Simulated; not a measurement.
# Au2HoOs2, PBEsol: a self-consistent calculation at fixed positions

Program: an electronic-structure code (development build), plane waves with its own PAW datasets. The cell is a known structure type with other elements put in, at an estimated volume. It was generated, and needn't be a real material.

## Input

Lengths are in Å, energies in eV and positions fractional. Keys for the starting density, mixing and convergence are left out.

```yaml
crystal:
  lattice:
    - [0.0, 4.262666, 0.0]
    - [4.262666, 0.0, 0.0]
    - [2.131333, 2.131333, -4.945473]
  atoms:
    - { symbol: Au, position: [0.75, 0.25, 0.5] }
    - { symbol: Au, position: [0.25, 0.75, 0.5] }
    - { symbol: Ho, position: [0.0, 0.0, 0.0] }
    - { symbol: Os, position: [0.363, 0.363, 0.274] }
    - { symbol: Os, position: [0.637, 0.637, 0.726] }
kpoints:
  mp_grid: { grid: [5, 5, 4], shift: [0.0, 0.0, 0.0] }
magnetization:
  spin_polarized: false
scf:
  occupations: { method: fermi_dirac }
  lower_state_search: "off"
hamiltonian:
  pseudopotentials: { kind: paw }
  xc: pbesol
basis:
  ecutwfc: 420
```

## Result

- Free energy: -59717.3938 eV per cell, -11943.4788 eV per atom (its zero depends on the PAW datasets)
- Energy extrapolated to zero smearing: -59717.0088 eV per cell
- Valence electrons: 91
- k-points at the start of the run: 33
- Spin: not polarised

Electrons near each atom are the smooth valence density's integral over a sphere (radii in Å: Au 1.40, Ho 1.40, Os 1.40). The spheres may overlap, only waves up to 11 Å⁻¹ are summed, and the values aren't ionic charges.

| Atom | Electrons |
|---|---|
| Au 1 | 18.60 |
| Au 2 | 18.60 |
| Ho 3 | 18.90 |
| Os 4 | 15.27 |
| Os 5 | 15.27 |

Long-wave Fourier components of the smooth valence density, as its integral over the cell times exp(-iG·r), in electrons:

| h k l | d, Å | Re | Im |
|---|---|---|---|
| 0 0 1 | 4.946 | -17.7 | 0.00 |
| 0 1 0 | 3.915 | 1.02 | 0.00 |
| 0 1 1 | 3.915 | 1.02 | 0.00 |
| 1 0 0 | 3.915 | 1.02 | 0.00 |
| 1 0 1 | 3.915 | 1.02 | 0.00 |
| 1 1 1 | 3.014 | 8.43 | 0.00 |
| 1 -1 0 | 3.014 | 8.43 | 0.00 |
| 0 1 2 | 2.608 | 25.3 | 0.00 |
| 0 1 -1 | 2.608 | 25.3 | 0.00 |
| 1 0 2 | 2.608 | 25.3 | 0.00 |
| 1 0 -1 | 2.608 | 25.3 | 0.00 |
| 1 1 0 | 2.574 | 29.7 | 0.00 |
| 1 1 2 | 2.574 | 29.7 | 0.00 |
| 1 -1 1 | 2.574 | 29.7 | 0.00 |

This state isn't known to be the ground state.
